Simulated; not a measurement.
# Sb2Au6Rb4, r2SCAN: a self-consistent calculation at fixed positions

Program: an electronic-structure code (development build), plane waves with its own PAW datasets. The cell is a known structure type with other elements put in, then strained and with its atoms displaced. It was generated, and needn't be a real material.

## Input

Lengths are in Å, energies in eV and positions fractional. Keys for the starting density, mixing and convergence are left out.

```yaml
crystal:
  lattice:
    - [5.430732, 0.033909, -0.009113]
    - [0.040391, 6.785013, 0.191434]
    - [-0.014564, 0.256834, 9.088508]
  atoms:
    - { symbol: Sb, position: [0.245241, 0.498402, 0.569252] }
    - { symbol: Sb, position: [0.743472, 0.498366, 0.421394] }
    - { symbol: Au, position: [0.252357, 0.205406, 0.783265] }
    - { symbol: Au, position: [0.250394, 0.787392, 0.783095] }
    - { symbol: Au, position: [0.747966, 0.791987, 0.217295] }
    - { symbol: Au, position: [0.745932, 0.208345, 0.213904] }
    - { symbol: Au, position: [0.003409, 0.99658, 0.002276] }
    - { symbol: Au, position: [0.499612, 0.997739, 0.997287] }
    - { symbol: Rb, position: [0.250803, 0.007188, 0.370826] }
    - { symbol: Rb, position: [0.746719, 0.00739, 0.623196] }
    - { symbol: Rb, position: [0.245863, 0.495128, 0.136377] }
    - { symbol: Rb, position: [0.751291, 0.499599, 0.865927] }
kpoints:
  mp_grid: { grid: [4, 3, 2], shift: [0.5, 0.5, 0.5] }
magnetization:
  spin_polarized: false
scf:
  occupations: { method: fermi_dirac }
  lower_state_search: "off"
hamiltonian:
  pseudopotentials: { kind: paw }
  xc: r2scan
basis:
  ecutwfc: 500
```

## Result

- Free energy: -105095.3476 eV per cell, -8757.9456 eV per atom (its zero depends on the PAW datasets)
- Energy extrapolated to zero smearing: -105095.2567 eV per cell
- Valence electrons: 180
- k-points at the start of the run: 12
- Spin: not polarised

Electrons near each atom are the smooth valence density's integral over a sphere (radii in Å: Sb 1.40, Au 1.40, Rb 1.40). The spheres may overlap, only waves up to 11 Å⁻¹ are summed, and the values aren't ionic charges.

| Atom | Electrons |
|---|---|
| Sb 1 | 13.09 |
| Sb 2 | 13.12 |
| Au 3 | 17.92 |
| Au 4 | 17.85 |
| Au 5 | 17.93 |
| Au 6 | 17.87 |
| Au 7 | 17.91 |
| Au 8 | 17.93 |
| Rb 9 | 7.49 |
| Rb 10 | 7.48 |
| Rb 11 | 7.49 |
| Rb 12 | 7.48 |

Long-wave Fourier components of the smooth valence density, as its integral over the cell times exp(-iG·r), in electrons:

| h k l | d, Å | Re | Im |
|---|---|---|---|
| 0 0 1 | 9.078 | 25.4 | -0.91 |
| 0 1 0 | 6.777 | 25.4 | -0.39 |
| 0 1 1 | 5.583 | 39.9 | 1.24 |
| 1 0 0 | 5.430 | -0.99 | -0.41 |
| 0 1 -1 | 5.289 | 40.0 | 0.35 |
| 1 0 -1 | 4.668 | -52.6 | 0.02 |
| 1 0 1 | 4.652 | 52.9 | 0.14 |
| 0 0 2 | 4.539 | -13.1 | 0.50 |
| 1 1 0 | 4.263 | -0.38 | 0.27 |
| 1 -1 0 | 4.212 | -0.51 | -0.68 |
| 1 1 1 | 3.908 | 5.08 | -0.66 |
| 1 -1 -1 | 3.878 | -5.37 | 0.39 |
| 0 1 2 | 3.873 | 2.68 | -0.86 |
| 1 1 -1 | 3.812 | -4.99 | -0.47 |

This state isn't known to be the ground state.
